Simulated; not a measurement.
# Cu4Zn2Si2S8, r2SCAN: a self-consistent calculation at fixed positions

Program: an electronic-structure code (development build), plane waves with its own PAW datasets. The cell is a slab in vacuum. It was generated, and needn't be a real material.

## Input

Lengths are in Å, energies in eV and positions fractional. Keys for the starting density, mixing and convergence are left out.

```yaml
crystal:
  lattice:
    - [6.377453, 0.0, 0.0]
    - [0.150238, 6.234431, 0.0]
    - [0.0, 0.0, 20.97070812]
  atoms:
    - { symbol: Cu, position: [0.190052, 0.328782, 0.63794835] }
    - { symbol: Cu, position: [0.82815, 0.831175, 0.63138362] }
    - { symbol: Cu, position: [0.180889, 0.330112, 0.45488336] }
    - { symbol: Cu, position: [0.83519, 0.844551, 0.45621146] }
    - { symbol: Zn, position: [0.358043, 0.823632, 0.54961344] }
    - { symbol: Zn, position: [0.639385, 0.347673, 0.37191769] }
    - { symbol: Si, position: [0.689212, 0.335827, 0.54492245] }
    - { symbol: Si, position: [0.323134, 0.817561, 0.36873952] }
    - { symbol: S, position: [0.364181, 0.485588, 0.54986921] }
    - { symbol: S, position: [0.641606, 0.97372, 0.36720681] }
    - { symbol: S, position: [0.681841, 0.978784, 0.54382643] }
    - { symbol: S, position: [0.328194, 0.496165, 0.36205165] }
    - { symbol: S, position: [0.173746, 0.921668, 0.63507901] }
    - { symbol: S, position: [0.824392, 0.460361, 0.62866111] }
    - { symbol: S, position: [0.181644, 0.937689, 0.44793119] }
    - { symbol: S, position: [0.844082, 0.445491, 0.45985664] }
kpoints:
  mp_grid: { grid: [3, 3, 1], shift: [0.5, 0.0, 0.0] }
magnetization:
  spin_polarized: false
scf:
  occupations: { method: fermi_dirac }
hamiltonian:
  pseudopotentials: { kind: paw }
  xc: r2scan
basis:
  ecutwfc: 500
```

## Result

- Free energy: -41705.4446 eV per cell, -2606.5903 eV per atom (its zero depends on the PAW datasets)
- Energy extrapolated to zero smearing: -41705.3465 eV per cell
- Valence electrons: 156
- k-points at the start of the run: 5
- Spin: not polarised

Electrons near each atom are the smooth valence density's integral over a sphere (radii in Å: Cu 1.40, Zn 1.40, Si 1.40, S 1.32). The spheres may overlap, only waves up to 11 Å⁻¹ are summed, and the values aren't ionic charges.

| Atom | Electrons |
|---|---|
| Cu 1 | 18.18 |
| Cu 2 | 18.51 |
| Cu 3 | 18.49 |
| Cu 4 | 18.64 |
| Zn 5 | 11.70 |
| Zn 6 | 11.32 |
| Si 7 | 3.83 |
| Si 8 | 3.90 |
| S 9 | 5.55 |
| S 10 | 5.36 |
| S 11 | 5.57 |
| S 12 | 5.60 |
| S 13 | 5.34 |
| S 14 | 5.45 |
| S 15 | 5.57 |
| S 16 | 5.54 |

Long-wave Fourier components of the smooth valence density, as its integral over the cell times exp(-iG·r), in electrons:

| h k l | d, Å | Re | Im |
|---|---|---|---|
| 0 0 1 | 20.971 | -126 | 11.1 |
| 0 0 2 | 10.485 | 54.8 | -10.9 |
| 0 0 3 | 6.990 | 11.2 | -3.66 |
| 1 0 0 | 6.376 | 13.9 | -2.00 |
| 0 1 0 | 6.234 | -0.44 | 2.43 |
| 1 0 1 | 6.100 | -5.80 | 16.5 |
| 1 0 -1 | 6.100 | -17.4 | -12.6 |
| 0 1 1 | 5.976 | -7.77 | -0.01 |
| 0 1 -1 | 5.976 | 5.67 | -7.44 |
| 1 0 2 | 5.448 | -1.72 | -16.0 |
| 1 0 -2 | 5.448 | 14.1 | 11.2 |
| 0 1 2 | 5.359 | 15.6 | 1.06 |
| 0 1 -2 | 5.359 | -6.95 | 11.9 |
| 0 0 4 | 5.243 | -37.5 | 25.0 |

This state isn't known to be the ground state.
